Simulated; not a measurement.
# Au4S8Ca4, r2SCAN: a self-consistent calculation at fixed positions

Program: an electronic-structure code (development build), plane waves with its own PAW datasets. The cell is a known structure type with other elements put in, at an estimated volume. It was generated, and needn't be a real material.

## Input

Lengths are in Å, energies in eV and positions fractional. Keys for the starting density, mixing and convergence are left out.

```yaml
crystal:
  lattice:
    - [6.957056, 0.0, 0.0]
    - [0.0, 8.33334, 0.0]
    - [-1.757784, 0.0, 6.456349]
  atoms:
    - { symbol: Au, position: [0.2176, 0.6311, 0.0087] }
    - { symbol: Au, position: [0.7824, 0.1311, 0.4913] }
    - { symbol: Au, position: [0.7824, 0.3689, 0.9913] }
    - { symbol: Au, position: [0.2176, 0.8689, 0.5087] }
    - { symbol: S, position: [0.4157, 0.8314, 0.2506] }
    - { symbol: S, position: [0.5843, 0.3314, 0.2494] }
    - { symbol: S, position: [0.5843, 0.1686, 0.7494] }
    - { symbol: S, position: [0.4157, 0.6686, 0.7506] }
    - { symbol: Ca, position: [0.275, 0.366, 0.488] }
    - { symbol: Ca, position: [0.725, 0.866, 0.012] }
    - { symbol: Ca, position: [0.725, 0.634, 0.512] }
    - { symbol: Ca, position: [0.275, 0.134, 0.988] }
    - { symbol: S, position: [0.9795, 0.5764, 0.2122] }
    - { symbol: S, position: [0.0205, 0.0764, 0.2878] }
    - { symbol: S, position: [0.0205, 0.4236, 0.7878] }
    - { symbol: S, position: [0.9795, 0.9236, 0.7122] }
kpoints:
  mp_grid: { grid: [3, 2, 3], shift: [0.5, 0.0, 0.0] }
magnetization:
  spin_polarized: false
scf:
  occupations: { method: fermi_dirac }
  lower_state_search: "off"
hamiltonian:
  pseudopotentials: { kind: paw }
  xc: r2scan
basis:
  ecutwfc: 500
```

## Result

- Free energy: -67203.6063 eV per cell, -4200.2254 eV per atom (its zero depends on the PAW datasets)
- Energy extrapolated to zero smearing: -67203.4645 eV per cell
- Valence electrons: 164
- k-points at the start of the run: 10
- Spin: not polarised

Electrons near each atom are the smooth valence density's integral over a sphere (radii in Å: Au 1.40, S 1.32, Ca 1.40). The spheres may overlap, only waves up to 11 Å⁻¹ are summed, and the values aren't ionic charges.

| Atom | Electrons |
|---|---|
| Au 1 | 17.88 |
| Au 2 | 17.88 |
| Au 3 | 17.88 |
| Au 4 | 17.88 |
| S 5 | 5.35 |
| S 6 | 5.35 |
| S 7 | 5.35 |
| S 8 | 5.35 |
| Ca 9 | 8.30 |
| Ca 10 | 8.30 |
| Ca 11 | 8.30 |
| Ca 12 | 8.30 |
| S 13 | 5.38 |
| S 14 | 5.38 |
| S 15 | 5.38 |
| S 16 | 5.38 |

Long-wave Fourier components of the smooth valence density, as its integral over the cell times exp(-iG·r), in electrons:

| h k l | d, Å | Re | Im |
|---|---|---|---|
| 1 0 0 | 6.713 | 11.2 | 0.00 |
| 1 1 0 | 5.228 | 30.2 | 0.00 |
| 1 -1 0 | 5.228 | -30.2 | 0.00 |
| 0 1 1 | 5.104 | -26.5 | 0.00 |
| 0 1 -1 | 5.104 | -26.5 | 0.00 |
| 1 1 -1 | 4.543 | -12.2 | 0.00 |
| 1 -1 -1 | 4.543 | -12.2 | 0.00 |
| 0 2 0 | 4.167 | -6.69 | 0.00 |
| 1 1 1 | 3.709 | -14.7 | 0.00 |
| 1 -1 1 | 3.709 | -14.7 | 0.00 |
| 1 2 0 | 3.540 | 13.3 | 0.00 |
| 1 -2 0 | 3.540 | 13.3 | 0.00 |
| 0 2 1 | 3.501 | -0.28 | 0.00 |
| 0 2 -1 | 3.501 | 0.28 | 0.00 |

This state isn't known to be the ground state.
